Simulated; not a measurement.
# Cs2InNaF6, PBE: a self-consistent calculation at fixed positions

Program: an electronic-structure code (development build), plane waves with its own PAW datasets. The cell is strained, with displaced atoms. It was generated, and needn't be a real material.

## Input

Lengths are in Å, energies in eV and positions fractional. Keys for the starting density, mixing and convergence are left out.

```yaml
crystal:
  lattice:
    - [0.00173, 4.402473, 4.386026]
    - [4.403454, -0.00334, 4.391096]
    - [4.408032, 4.412121, -0.007918]
  atoms:
    - { symbol: Cs, position: [0.214267, 0.241234, 0.26876] }
    - { symbol: Cs, position: [0.744717, 0.790083, 0.749558] }
    - { symbol: In, position: [0.976056, 0.037997, 0.989686] }
    - { symbol: Na, position: [0.480935, 0.523382, 0.485572] }
    - { symbol: F, position: [0.759406, 0.243877, 0.226125] }
    - { symbol: F, position: [0.213226, 0.735289, 0.248137] }
    - { symbol: F, position: [0.22869, 0.766975, 0.779964] }
    - { symbol: F, position: [0.755411, 0.259992, 0.794982] }
    - { symbol: F, position: [0.248844, 0.231365, 0.761879] }
    - { symbol: F, position: [0.745499, 0.774963, 0.255193] }
kpoints:
  mp_grid: { grid: [4, 4, 4], shift: [0.0, 0.0, 0.0] }
magnetization:
  spin_polarized: false
scf:
  occupations: { method: gaussian, width: 0.2835 }
  lower_state_search: "off"
hamiltonian:
  pseudopotentials: { kind: paw }
  xc: pbe
basis:
  ecutwfc: 420
```

## Result

- Free energy: -23285.5170 eV per cell, -2328.5517 eV per atom (its zero depends on the PAW datasets)
- Energy extrapolated to zero smearing: -23285.5170 eV per cell
- Valence electrons: 82
- k-points at the start of the run: 36
- Spin: not polarised

Electrons near each atom are the smooth valence density's integral over a sphere (radii in Å: Cs 1.40, In 1.40, Na 1.40, F 0.96). The spheres may overlap, only waves up to 11 Å⁻¹ are summed, and the values aren't ionic charges.

| Atom | Electrons |
|---|---|
| Cs 1 | 6.72 |
| Cs 2 | 6.72 |
| In 3 | 12.08 |
| Na 4 | 8.36 |
| F 5 | 6.76 |
| F 6 | 6.70 |
| F 7 | 6.70 |
| F 8 | 6.80 |
| F 9 | 6.72 |
| F 10 | 6.70 |

Long-wave Fourier components of the smooth valence density, as its integral over the cell times exp(-iG·r), in electrons:

| h k l | d, Å | Re | Im |
|---|---|---|---|
| 0 0 1 | 5.092 | 6.07 | -0.38 |
| 0 1 0 | 5.085 | 5.69 | -1.39 |
| 1 1 1 | 5.079 | 8.06 | -0.88 |
| 1 0 0 | 5.077 | 6.28 | 0.88 |
| 1 0 1 | 4.409 | 19.5 | 3.09 |
| 0 1 1 | 4.405 | 19.3 | -2.22 |
| 1 1 0 | 4.393 | 19.4 | 0.14 |
| 1 1 2 | 3.118 | 11.5 | 1.51 |
| 0 1 -1 | 3.116 | 9.19 | -6.40 |
| 1 -1 0 | 3.114 | 8.78 | 4.86 |
| 1 0 -1 | 3.111 | 9.53 | 3.23 |
| 1 2 1 | 3.109 | 8.49 | -2.01 |
| 2 1 1 | 3.107 | 10.5 | 2.74 |
| 1 0 2 | 2.661 | -0.64 | 0.67 |

This state isn't known to be the ground state.
